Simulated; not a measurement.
# Ba4I4F4, PBE: a self-consistent calculation at fixed positions

Program: an electronic-structure code (development build), plane waves with its own PAW datasets. The cell is strained, with displaced atoms. It was generated, and needn't be a real material.

## Input

Lengths are in Å, energies in eV and positions fractional. Keys for the starting density, mixing and convergence are left out.

```yaml
crystal:
  lattice:
    - [4.722638, 0.119, -8.102812]
    - [0.010238, 4.704405, -0.063574]
    - [4.762711, -0.098523, 8.126236]
  atoms:
    - { symbol: Ba, position: [0.032888, 0.243634, 0.193374] }
    - { symbol: Ba, position: [0.543846, 0.256568, 0.713588] }
    - { symbol: Ba, position: [0.448703, 0.766019, 0.277249] }
    - { symbol: Ba, position: [0.954782, 0.74423, 0.788963] }
    - { symbol: I, position: [0.294661, 0.2454, 0.944232] }
    - { symbol: I, position: [0.807024, 0.244845, 0.453008] }
    - { symbol: I, position: [0.199656, 0.754687, 0.548512] }
    - { symbol: I, position: [0.700872, 0.743526, 0.053195] }
    - { symbol: F, position: [0.371896, 0.250932, 0.371184] }
    - { symbol: F, position: [0.875838, 0.251755, 0.869561] }
    - { symbol: F, position: [0.119488, 0.744052, 0.13152] }
    - { symbol: F, position: [0.623891, 0.749479, 0.629449] }
kpoints:
  mp_grid: { grid: [3, 4, 3], shift: [0.5, 0.0, 0.5] }
magnetization:
  spin_polarized: false
scf:
  occupations: { method: fermi_dirac }
  lower_state_search: "off"
hamiltonian:
  pseudopotentials: { kind: paw }
  xc: pbe
basis:
  ecutwfc: 420
```

## Result

- Free energy: -57106.7699 eV per cell, -4758.8975 eV per atom (its zero depends on the PAW datasets)
- Energy extrapolated to zero smearing: -57106.7699 eV per cell
- Valence electrons: 136
- k-points at the start of the run: 19
- Spin: not polarised

Electrons near each atom are the smooth valence density's integral over a sphere (radii in Å: Ba 1.40, I 1.40, F 0.96). The spheres may overlap, only waves up to 11 Å⁻¹ are summed, and the values aren't ionic charges.

| Atom | Electrons |
|---|---|
| Ba 1 | 7.33 |
| Ba 2 | 7.31 |
| Ba 3 | 7.30 |
| Ba 4 | 7.32 |
| I 5 | 15.15 |
| I 6 | 15.14 |
| I 7 | 15.14 |
| I 8 | 15.15 |
| F 9 | 6.68 |
| F 10 | 6.70 |
| F 11 | 6.69 |
| F 12 | 6.68 |

Long-wave Fourier components of the smooth valence density, as the integral over the cell of the density times exp(-iG·r), in electrons:

| h k l | d, Å | Re | Im |
|---|---|---|---|
| 0 0 1 | 8.207 | 0.99 | 0.55 |
| 1 0 0 | 8.171 | 1.77 | -0.09 |
| 1 0 -1 | 8.112 | 6.39 | 0.49 |
| 1 0 1 | 4.743 | -0.90 | 0.05 |
| 1 0 -2 | 4.708 | 0.13 | 0.09 |
| 0 1 0 | 4.703 | 0.67 | -0.03 |
| 2 0 -1 | 4.688 | -0.45 | -0.80 |
| 1 1 -1 | 4.117 | -24.0 | -1.11 |
| 1 1 0 | 4.107 | -0.17 | -1.86 |
| 0 0 2 | 4.103 | 20.5 | -1.44 |
| 0 1 -1 | 4.098 | -2.39 | 0.53 |
| 2 0 0 | 4.085 | -22.4 | 1.38 |
| 0 1 1 | 4.063 | 0.24 | -0.87 |
| 2 0 -2 | 4.056 | -0.49 | 1.21 |

This state isn't known to be the ground state.
